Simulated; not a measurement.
# Mn2P2Mg2, a composed functional: a self-consistent calculation at fixed positions

Program: an electronic-structure code (development build), plane waves with its own PAW datasets. The cell is a known structure type with other elements put in, then strained and with its atoms displaced. It was generated, and needn't be a real material.

## Input

Lengths are in Å, energies in eV and positions fractional. Keys for the starting density, mixing and convergence are left out.

```yaml
crystal:
  lattice:
    - [4.000973, -0.059668, -0.006883]
    - [-0.059668, 3.985987, 0.013584]
    - [-0.011359, 0.022419, 6.595273]
  atoms:
    - { symbol: Mn, position: [0.728873, 0.177984, 0.490794] }
    - { symbol: Mn, position: [0.217802, 0.766459, 0.492096] }
    - { symbol: P, position: [0.275945, 0.288581, 0.774304] }
    - { symbol: P, position: [0.746771, 0.737815, 0.291056] }
    - { symbol: Mg, position: [0.152809, 0.274512, 0.211495] }
    - { symbol: Mg, position: [0.765872, 0.820022, 0.83265] }
kpoints:
  mp_grid: { grid: [5, 5, 3], shift: [0.0, 0.5, 0.5] }
magnetization:
  spin_polarized: false
scf:
  occupations: { method: gaussian, width: 0.0266 }
  lower_state_search: "off"
hamiltonian:
  pseudopotentials: { kind: paw }
  xc:
    exchange: { pbe: { weight: 1.0, kappa: 0.721, mu: 0.271 } }
    correlation: pbe
basis:
  ecutwfc: 420
```

## Result

- Free energy: -13215.9102 eV per cell, -2202.6517 eV per atom (its zero depends on the PAW datasets)
- Energy extrapolated to zero smearing: -13215.9076 eV per cell
- Valence electrons: 60
- k-points at the start of the run: 38
- Spin: not polarised

Electrons near each atom are the smooth valence density's integral over a sphere (radii in Å: Mn 1.40, P 1.39, Mg 1.40). The spheres may overlap, only waves up to 11 Å⁻¹ are summed, and the values aren't ionic charges.

| Atom | Electrons |
|---|---|
| Mn 1 | 14.69 |
| Mn 2 | 14.61 |
| P 3 | 4.38 |
| P 4 | 4.85 |
| Mg 5 | 9.04 |
| Mg 6 | 8.86 |

Long-wave Fourier components of the smooth valence density, as its integral over the cell times exp(-iG·r), in electrons:

| h k l | d, Å | Re | Im |
|---|---|---|---|
| 0 0 1 | 6.595 | -21.4 | -2.35 |
| 1 0 0 | 4.000 | 5.68 | 1.58 |
| 0 1 0 | 3.985 | 7.82 | 0.57 |
| 1 0 -1 | 3.425 | 8.37 | 5.05 |
| 0 1 1 | 3.421 | -13.6 | 2.77 |
| 1 0 1 | 3.415 | -7.33 | -2.74 |
| 0 1 -1 | 3.400 | 3.79 | -3.59 |
| 0 0 2 | 3.298 | 7.60 | 7.13 |
| 1 -1 0 | 2.866 | -4.52 | 7.31 |
| 1 1 0 | 2.782 | 3.28 | 7.46 |
| 1 -1 -1 | 2.635 | 19.8 | 0.23 |
| 1 -1 1 | 2.622 | 24.6 | 3.86 |
| 1 1 1 | 2.565 | -27.1 | -5.07 |
| 1 1 -1 | 2.561 | -15.1 | -5.04 |

This state isn't known to be the ground state.
